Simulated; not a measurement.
# GdCuGa3, a composed functional: a self-consistent calculation at fixed positions

Program: an electronic-structure code (development build), plane waves with its own PAW datasets. The cell is strained, with displaced atoms. It was generated, and needn't be a real material.

## Input

Lengths are in Å, energies in eV and positions fractional. Keys for the starting density, mixing and convergence are left out.

```yaml
crystal:
  lattice:
    - [0.055893, 4.11965, 0.042515]
    - [4.026797, 0.055893, -0.128365]
    - [2.205466, 2.033414, -5.304239]
  atoms:
    - { symbol: Gd, position: [0.125313, 0.135042, 0.795867], spin: 7.0 }
    - { symbol: Cu, position: [0.560509, 0.495303, 0.966629], spin: 1.0 }
    - { symbol: Ga, position: [0.842797, 0.360316, 0.278702] }
    - { symbol: Ga, position: [0.319798, 0.860841, 0.287548] }
    - { symbol: Ga, position: [0.782213, 0.686691, 0.546853] }
kpoints:
  mp_grid: { grid: [3, 3, 2], shift: [0, 0, 0] }
magnetization:
  spin_polarized: true
scf:
  occupations: { method: fermi_dirac }
hamiltonian:
  pseudopotentials: { kind: paw }
  xc: { exchange: pbesol, correlation: pbesol, exx: { coeff: 0.11 } }
basis:
  ecutwfc: 420
```

## Result

The hybrid ran on the mesh above. Its free energy and density were then corrected to a 5×5×4 mesh, by adding the change that a PBEsol run showed between the two meshes.

- Free energy: -27080.8978 eV per cell, -5416.1796 eV per atom (its zero depends on the PAW datasets)
- Valence electrons: 76
- k-points at the start of the run: 10
- Spin: collinear
- Total spin moment of the cell: about 7.2 μB

Electrons near each atom are the smooth valence density's integral over a sphere (radii in Å: Gd 1.40, Cu 1.40, Ga 1.40). The spheres may overlap, only waves up to 11 Å⁻¹ are summed, and the values aren't ionic charges. The spin moments are the program's own, from other spheres that don't overlap.

| Atom | Electrons | Spin moment, μB |
|---|---|---|
| Gd 1 | 15.70 | 7.04 |
| Cu 2 | 18.83 | 0.01 |
| Ga 3 | 12.17 | -0.01 |
| Ga 4 | 12.25 | 0.00 |
| Ga 5 | 12.64 | -0.01 |

Long-wave Fourier components of the smooth valence density, as its integral over the cell times exp(-iG·r), in electrons:

| h k l | d, Å | Re | Im |
|---|---|---|---|
| 0 0 1 | 5.253 | 5.55 | -1.27 |
| 1 0 0 | 3.863 | -2.75 | 6.49 |
| 0 1 1 | 3.836 | -3.69 | -9.19 |
| 1 0 1 | 3.805 | -10.4 | -1.07 |
| 0 1 0 | 3.677 | -11.8 | -0.28 |
| 1 1 1 | 2.918 | 14.9 | -9.23 |
| 1 -1 0 | 2.836 | 12.7 | -13.3 |
| 0 1 2 | 2.727 | -12.7 | 12.7 |
| 1 0 -1 | 2.697 | -14.7 | -7.40 |
| 1 0 2 | 2.639 | -9.69 | 14.6 |
| 0 0 2 | 2.626 | -3.51 | 12.6 |
| 1 1 2 | 2.585 | 12.0 | 28.0 |
| 0 1 -1 | 2.561 | -12.8 | -11.8 |
| 1 -1 -1 | 2.561 | 12.3 | -28.9 |

This state isn't known to be the ground state.
